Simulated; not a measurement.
# Sn2Ca6H4, PBE: a self-consistent calculation at fixed positions

Program: an electronic-structure code (development build), plane waves with its own PAW datasets. The cell is strained, with displaced atoms. It was generated, and needn't be a real material.

## Input

Lengths are in Å, energies in eV and positions fractional. Keys for the starting density, mixing and convergence are left out.

```yaml
crystal:
  lattice:
    - [4.366738, 5.690877, -0.079131]
    - [4.659976, -5.919515, 0.109901]
    - [-0.018116, 0.086777, -5.223859]
  atoms:
    - { symbol: Sn, position: [0.69131, 0.317801, 0.73404] }
    - { symbol: Sn, position: [0.318743, 0.671295, 0.242369] }
    - { symbol: Ca, position: [0.110913, 0.874844, 0.719575] }
    - { symbol: Ca, position: [0.87923, 0.128783, 0.269654] }
    - { symbol: Ca, position: [0.581905, 0.813737, 0.770755] }
    - { symbol: Ca, position: [0.403259, 0.215619, 0.227246] }
    - { symbol: Ca, position: [0.809995, 0.614083, 0.261197] }
    - { symbol: Ca, position: [0.207727, 0.407146, 0.753783] }
    - { symbol: H, position: [0.147502, 0.145806, 0.986435] }
    - { symbol: H, position: [0.854731, 0.862598, 0.481848] }
    - { symbol: H, position: [0.852016, 0.862426, 0.003175] }
    - { symbol: H, position: [0.14521, 0.16894, 0.521574] }
kpoints:
  mp_grid: { grid: [3, 3, 4], shift: [0.5, 0.5, 0.5] }
magnetization:
  spin_polarized: false
scf:
  occupations: { method: fermi_dirac }
  lower_state_search: "off"
hamiltonian:
  pseudopotentials: { kind: paw }
  xc: pbe
basis:
  ecutwfc: 420
```

## Result

- Free energy: -23020.1780 eV per cell, -1918.3482 eV per atom (its zero depends on the PAW datasets)
- Energy extrapolated to zero smearing: -23020.1738 eV per cell
- Valence electrons: 92
- k-points at the start of the run: 18
- Spin: not polarised

Electrons near each atom are the smooth valence density's integral over a sphere (radii in Å: Sn 1.40, Ca 1.40, H 0.66). The spheres may overlap, only waves up to 11 Å⁻¹ are summed, and the values aren't ionic charges.

| Atom | Electrons |
|---|---|
| Sn 1 | 12.26 |
| Sn 2 | 12.28 |
| Ca 3 | 8.40 |
| Ca 4 | 8.41 |
| Ca 5 | 8.42 |
| Ca 6 | 8.42 |
| Ca 7 | 8.42 |
| Ca 8 | 8.46 |
| H 9 | 0.67 |
| H 10 | 0.68 |
| H 11 | 0.67 |
| H 12 | 0.68 |

Long-wave Fourier components of the smooth valence density, as its integral over the cell times exp(-iG·r), in electrons:

| h k l | d, Å | Re | Im |
|---|---|---|---|
| 0 1 0 | 7.299 | -5.36 | -0.26 |
| 1 0 0 | 6.951 | -3.69 | -0.28 |
| 1 -1 0 | 5.797 | -1.67 | 1.96 |
| 0 0 1 | 5.222 | -1.27 | -0.01 |
| 1 1 0 | 4.509 | 12.1 | 2.40 |
| 0 1 -1 | 4.298 | -4.78 | -0.78 |
| 1 0 1 | 4.206 | -7.06 | -2.11 |
| 0 1 1 | 4.197 | 3.86 | 2.00 |
| 1 0 -1 | 4.145 | 0.49 | -1.71 |
| 1 -1 1 | 3.944 | 3.52 | -0.25 |
| 1 -1 -1 | 3.818 | -2.01 | 4.17 |
| 0 2 0 | 3.649 | -19.9 | 0.82 |
| 1 -2 0 | 3.619 | 13.6 | 0.07 |
| 2 -1 0 | 3.489 | 15.4 | -4.37 |

This state isn't known to be the ground state.
